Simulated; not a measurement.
# Cl8Pa2, PBE: a self-consistent calculation at fixed positions

Program: an electronic-structure code (development build), plane waves with its own PAW datasets. The cell matches entry 4031206 of the Crystallography Open Database, at 0.981 times its volume per atom.

## Input

Lengths are in Å, energies in eV and positions fractional. Keys for the starting density, mixing and convergence are left out.

```yaml
crystal:
  lattice:
    - [-4.162386, 4.162386, 3.717179]
    - [4.162386, -4.162386, 3.717179]
    - [4.162386, 4.162386, -3.717179]
  atoms:
    - { symbol: Cl, position: [0.352, 0.795, 0.557] }
    - { symbol: Cl, position: [0.795, 0.738, 0.443] }
    - { symbol: Cl, position: [0.738, 0.795, 0.943] }
    - { symbol: Cl, position: [0.795, 0.352, 0.057] }
    - { symbol: Cl, position: [0.648, 0.205, 0.443] }
    - { symbol: Cl, position: [0.205, 0.648, 0.943] }
    - { symbol: Cl, position: [0.262, 0.205, 0.057] }
    - { symbol: Cl, position: [0.205, 0.262, 0.557] }
    - { symbol: Pa, position: [0.125, 0.875, 0.25] }
    - { symbol: Pa, position: [0.875, 0.125, 0.75] }
kpoints:
  mp_grid: { grid: [3, 3, 3], shift: [0.0, 0.0, 0.0] }
magnetization:
  spin_polarized: false
scf:
  occupations: { method: fermi_dirac }
  lower_state_search: "off"
hamiltonian:
  pseudopotentials: { kind: paw }
  xc: pbe
basis:
  ecutwfc: 420
```

## Result

- Free energy: -35950.1039 eV per cell, -3595.0104 eV per atom (its zero depends on the PAW datasets)
- Energy extrapolated to zero smearing: -35949.8219 eV per cell
- Valence electrons: 82
- k-points at the start of the run: 6
- Spin: not polarised

Electrons near each atom are the smooth valence density's integral over a sphere (radii in Å: Cl 1.28, Pa 1.40). The spheres may overlap, only waves up to 11 Å⁻¹ are summed, and the values aren't ionic charges.

| Atom | Electrons |
|---|---|
| Cl 1 | 6.26 |
| Cl 2 | 6.26 |
| Cl 3 | 6.26 |
| Cl 4 | 6.26 |
| Cl 5 | 6.26 |
| Cl 6 | 6.26 |
| Cl 7 | 6.26 |
| Cl 8 | 6.26 |
| Pa 9 | 9.67 |
| Pa 10 | 9.67 |

Long-wave Fourier components of the smooth valence density, as its integral over the cell times exp(-iG·r), in electrons:

| h k l | d, Å | Re | Im |
|---|---|---|---|
| 0 1 0 | 5.545 | 11.6 | 0.00 |
| 0 1 -1 | 5.545 | -11.6 | 0.00 |
| 1 0 0 | 5.545 | 11.6 | 0.00 |
| 1 0 -1 | 5.545 | 11.6 | 0.00 |
| 1 -1 1 | 4.162 | -19.1 | 0.00 |
| 1 -1 -1 | 4.162 | 19.1 | 0.00 |
| 0 1 1 | 3.329 | -0.91 | 0.00 |
| 0 1 -2 | 3.329 | 0.91 | 0.00 |
| 1 0 1 | 3.329 | 0.91 | 0.00 |
| 1 0 -2 | 3.329 | 0.91 | 0.00 |
| 1 -2 0 | 3.329 | 0.91 | 0.00 |
| 1 -2 1 | 3.329 | 0.91 | 0.00 |
| 2 -1 0 | 3.329 | 0.91 | 0.00 |
| 2 -1 -1 | 3.329 | -0.91 | 0.00 |

This state isn't known to be the ground state.
